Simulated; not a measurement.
# Mn2TaF3, a composed functional: a self-consistent calculation at fixed positions

Program: an electronic-structure code (development build), plane waves with its own PAW datasets. The cell is a known structure type with other elements put in, at an estimated volume. It was generated, and needn't be a real material.

## Input

Lengths are in Å, energies in eV and positions fractional. Keys for the starting density, mixing and convergence are left out.

```yaml
crystal:
  lattice:
    - [2.744286, 4.753241, 0.0]
    - [-2.744286, 4.753241, 0.0]
    - [0.0, 0.0, 3.69068]
  atoms:
    - { symbol: Mn, position: [0.3333, 0.3334, 0.5], spin: 3.15 }
    - { symbol: Mn, position: [0.6666, 0.6667, 0.5], spin: -3.15 }
    - { symbol: Ta, position: [0.0, 0.0, 0.0] }
    - { symbol: F, position: [0.5, 0.5, 0.0] }
    - { symbol: F, position: [0.5, 0.0, 0.0] }
    - { symbol: F, position: [0.0, 0.5, 0.0] }
  symmetry: { detect: false, time_reversal: true }
kpoints:
  mp_grid: { grid: [2, 2, 3], shift: [0, 0, 0] }
magnetization:
  spin_polarized: true
scf:
  occupations: { method: fermi_dirac }
hamiltonian:
  pseudopotentials: { kind: paw }
  xc: { exchange: pbe, correlation: pbe, exx: { coeff: 0.169 } }
basis:
  ecutwfc: 420
```

## Result

The hybrid ran on the mesh above. Its free energy and density were then corrected to a 4×4×5 mesh, by adding the change that a PBE run showed between the two meshes.

- Free energy: -20148.4411 eV per cell, -3358.0735 eV per atom (its zero depends on the PAW datasets)
- Valence electrons: 64
- k-points at the start of the run: 8
- Spin: collinear
- Total spin moment of the cell: about 1.1 μB

Electrons near each atom are the smooth valence density's integral over a sphere (radii in Å: Mn 1.40, Ta 1.40, F 0.96). The spheres may overlap, only waves up to 11 Å⁻¹ are summed, and the values aren't ionic charges. The spin moments are the program's own, from other spheres that don't overlap.

| Atom | Electrons | Spin moment, μB |
|---|---|---|
| Mn 1 | 13.61 | 4.43 |
| Mn 2 | 13.61 | -4.44 |
| Ta 3 | 10.50 | 0.61 |
| F 4 | 6.68 | -0.01 |
| F 5 | 6.69 | 0.00 |
| F 6 | 6.68 | -0.01 |

Long-wave Fourier components of the smooth valence density, as its integral over the cell times exp(-iG·r), in electrons:

| h k l | d, Å | Re | Im |
|---|---|---|---|
| 0 1 0 | 4.753 | -9.32 | 0.01 |
| 1 0 0 | 4.753 | -9.31 | -0.01 |
| 1 1 0 | 4.753 | -9.30 | 0.00 |
| 0 0 1 | 3.691 | 2.43 | 0.00 |
| 0 1 1 | 2.915 | 10.7 | 0.00 |
| 0 1 -1 | 2.915 | 10.7 | 0.00 |
| 1 0 1 | 2.915 | 10.7 | 0.01 |
| 1 0 -1 | 2.915 | 10.7 | 0.01 |
| 1 1 1 | 2.915 | 10.7 | 0.00 |
| 1 1 -1 | 2.915 | 10.7 | 0.00 |
| 1 -1 0 | 2.744 | 20.1 | 0.01 |
| 1 2 0 | 2.744 | 20.1 | 0.00 |
| 2 1 0 | 2.744 | 20.1 | 0.01 |
| 0 2 0 | 2.377 | 9.96 | 0.01 |

This state isn't known to be the ground state.
